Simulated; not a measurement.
# Cu4Se8Y4, PBE: a self-consistent calculation at fixed positions

Program: an electronic-structure code (development build), plane waves with its own PAW datasets. The cell is a known structure type with other elements put in, then strained and with its atoms displaced. It was generated, and needn't be a real material.

## Input

Lengths are in Å, energies in eV and positions fractional. Keys for the starting density, mixing and convergence are left out.

```yaml
crystal:
  lattice:
    - [13.741491, 0.054757, -0.188442]
    - [0.016205, 4.019188, 0.05528]
    - [-0.088118, 0.087349, 6.688718]
  atoms:
    - { symbol: Cu, position: [0.438637, 0.281192, 0.394716] }
    - { symbol: Cu, position: [0.043973, 0.753502, 0.900457] }
    - { symbol: Cu, position: [0.950831, 0.225039, 0.109144] }
    - { symbol: Cu, position: [0.546526, 0.738762, 0.604196] }
    - { symbol: Se, position: [0.472748, 0.286446, 0.765778] }
    - { symbol: Se, position: [0.038218, 0.737516, 0.263549] }
    - { symbol: Se, position: [0.957044, 0.244927, 0.766524] }
    - { symbol: Se, position: [0.549501, 0.755034, 0.219923] }
    - { symbol: "Y", position: [0.142752, 0.307495, 0.48871] }
    - { symbol: "Y", position: [0.373358, 0.7612, 0.995945] }
    - { symbol: "Y", position: [0.63249, 0.211545, 0.005234] }
    - { symbol: "Y", position: [0.884209, 0.757395, 0.500255] }
    - { symbol: Se, position: [0.282635, 0.220285, 0.247353] }
    - { symbol: Se, position: [0.198761, 0.772669, 0.705722] }
    - { symbol: Se, position: [0.801931, 0.217083, 0.252511] }
    - { symbol: Se, position: [0.696376, 0.773547, 0.783073] }
kpoints:
  mp_grid: { grid: [2, 5, 3], shift: [0.0, 0.0, 0.5] }
magnetization:
  spin_polarized: false
scf:
  occupations: { method: fermi_dirac }
  lower_state_search: "off"
hamiltonian:
  pseudopotentials: { kind: paw }
  xc: pbe
basis:
  ecutwfc: 420
```

## Result

- Free energy: -85664.9723 eV per cell, -5354.0608 eV per atom (its zero depends on the PAW datasets)
- Energy extrapolated to zero smearing: -85664.9715 eV per cell
- Valence electrons: 248
- k-points at the start of the run: 16
- Spin: not polarised

Electrons near each atom are the smooth valence density's integral over a sphere (radii in Å: Cu 1.40, Se 1.40, Y 1.40). The spheres may overlap, only waves up to 11 Å⁻¹ are summed, and the values aren't ionic charges.

| Atom | Electrons |
|---|---|
| Cu 1 | 18.38 |
| Cu 2 | 18.52 |
| Cu 3 | 18.74 |
| Cu 4 | 18.56 |
| Se 5 | 15.30 |
| Se 6 | 15.32 |
| Se 7 | 15.25 |
| Se 8 | 15.22 |
| Y 9 | 9.12 |
| Y 10 | 8.76 |
| Y 11 | 9.09 |
| Y 12 | 8.87 |
| Se 13 | 15.22 |
| Se 14 | 15.29 |
| Se 15 | 15.21 |
| Se 16 | 15.24 |

Long-wave Fourier components of the smooth valence density, as the integral over the cell of the density times exp(-iG·r), in electrons:

| h k l | d, Å | Re | Im |
|---|---|---|---|
| 1 0 0 | 13.737 | 2.14 | 0.04 |
| 2 0 0 | 6.869 | 58.4 | -2.43 |
| 0 0 1 | 6.685 | 3.54 | -2.34 |
| 1 0 -1 | 6.076 | 25.1 | 14.2 |
| 1 0 1 | 5.948 | 20.9 | 6.10 |
| 2 0 -1 | 4.857 | -22.0 | -5.89 |
| 2 0 1 | 4.727 | 33.6 | 3.82 |
| 3 0 0 | 4.579 | 0.89 | 9.87 |
| 0 1 0 | 4.018 | 4.22 | 1.57 |
| 1 1 0 | 3.865 | 5.11 | 4.61 |
| 1 -1 0 | 3.848 | 7.22 | 6.66 |
| 3 0 -1 | 3.826 | 51.7 | 1.23 |
| 3 0 1 | 3.731 | 51.4 | -3.20 |
| 0 1 1 | 3.486 | -28.5 | -4.90 |

This state isn't known to be the ground state.
